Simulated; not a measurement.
# C8Sc6Rh2, PBE: a self-consistent calculation at fixed positions

Program: an electronic-structure code (development build), plane waves with its own PAW datasets. The cell matches entry 1536110 of the Crystallography Open Database, at 0.998 times its volume per atom.

## Input

Lengths are in Å, energies in eV and positions fractional. Keys for the starting density, mixing and convergence are left out.

```yaml
crystal:
  lattice:
    - [5.597151, 0.0, 0.0]
    - [2.798576, -6.124132, 0.0]
    - [1.550298, 0.0, -5.378165]
  atoms:
    - { symbol: C, position: [0.2888, 0.2596, 0.9222] }
    - { symbol: C, position: [0.4516, 0.2596, 0.0778] }
    - { symbol: C, position: [0.7112, 0.7404, 0.0778] }
    - { symbol: C, position: [0.5484, 0.7404, 0.9222] }
    - { symbol: Sc, position: [0.3101, 0.3798, 0.5] }
    - { symbol: Sc, position: [0.6899, 0.6202, 0.5] }
    - { symbol: Sc, position: [0.7575, 0.0, 0.7575] }
    - { symbol: Sc, position: [0.2425, 0.0, 0.2425] }
    - { symbol: C, position: [0.0494, 0.742, 0.4205] }
    - { symbol: C, position: [0.2086, 0.742, 0.5795] }
    - { symbol: C, position: [0.9506, 0.258, 0.5795] }
    - { symbol: C, position: [0.7914, 0.258, 0.4205] }
    - { symbol: Rh, position: [0.26674, 0.0, 0.73315] }
    - { symbol: Rh, position: [0.73326, 0.0, 0.26685] }
    - { symbol: Sc, position: [0.18895, 0.6221, 0.0] }
    - { symbol: Sc, position: [0.81105, 0.3779, 0.0] }
kpoints:
  mp_grid: { grid: [4, 3, 4], shift: [0.5, 0.0, 0.0] }
magnetization:
  spin_polarized: false
scf:
  occupations: { method: fermi_dirac }
  lower_state_search: "off"
hamiltonian:
  pseudopotentials: { kind: paw }
  xc: pbe
basis:
  ecutwfc: 420
```

## Result

- Free energy: -27636.3101 eV per cell, -1727.2694 eV per atom (its zero depends on the PAW datasets)
- Energy extrapolated to zero smearing: -27636.2380 eV per cell
- Valence electrons: 132
- k-points at the start of the run: 24
- Spin: not polarised

Electrons near each atom are the smooth valence density's integral over a sphere (radii in Å: C 1.06, Sc 1.40, Rh 1.40). The spheres may overlap, only waves up to 11 Å⁻¹ are summed, and the values aren't ionic charges.

| Atom | Electrons |
|---|---|
| C 1 | 4.15 |
| C 2 | 4.15 |
| C 3 | 4.15 |
| C 4 | 4.15 |
| Sc 5 | 9.88 |
| Sc 6 | 9.88 |
| Sc 7 | 9.95 |
| Sc 8 | 9.95 |
| C 9 | 4.15 |
| C 10 | 4.15 |
| C 11 | 4.15 |
| C 12 | 4.15 |
| Rh 13 | 16.61 |
| Rh 14 | 16.61 |
| Sc 15 | 9.87 |
| Sc 16 | 9.87 |

Long-wave Fourier components of the smooth valence density, as its integral over the cell times exp(-iG·r), in electrons:

| h k l | d, Å | Re | Im |
|---|---|---|---|
| 0 1 0 | 6.124 | 20.2 | 0.00 |
| 0 0 1 | 5.378 | -2.15 | 0.00 |
| 1 1 0 | 4.924 | -1.96 | 0.00 |
| 1 0 0 | 4.924 | -1.96 | 0.00 |
| 1 0 1 | 4.201 | 13.6 | 0.00 |
| 1 1 1 | 4.201 | 13.6 | 0.00 |
| 0 1 1 | 4.041 | -2.00 | 0.00 |
| 0 1 -1 | 4.041 | -2.00 | 0.00 |
| 1 2 0 | 3.252 | -1.82 | 0.00 |
| 1 -1 0 | 3.252 | -1.82 | 0.00 |
| 1 0 -1 | 3.245 | -12.5 | 0.00 |
| 1 1 -1 | 3.245 | -12.5 | 0.00 |
| 0 2 0 | 3.062 | 16.9 | 0.00 |
| 1 2 1 | 3.015 | -6.65 | 0.00 |

This state isn't known to be the ground state.
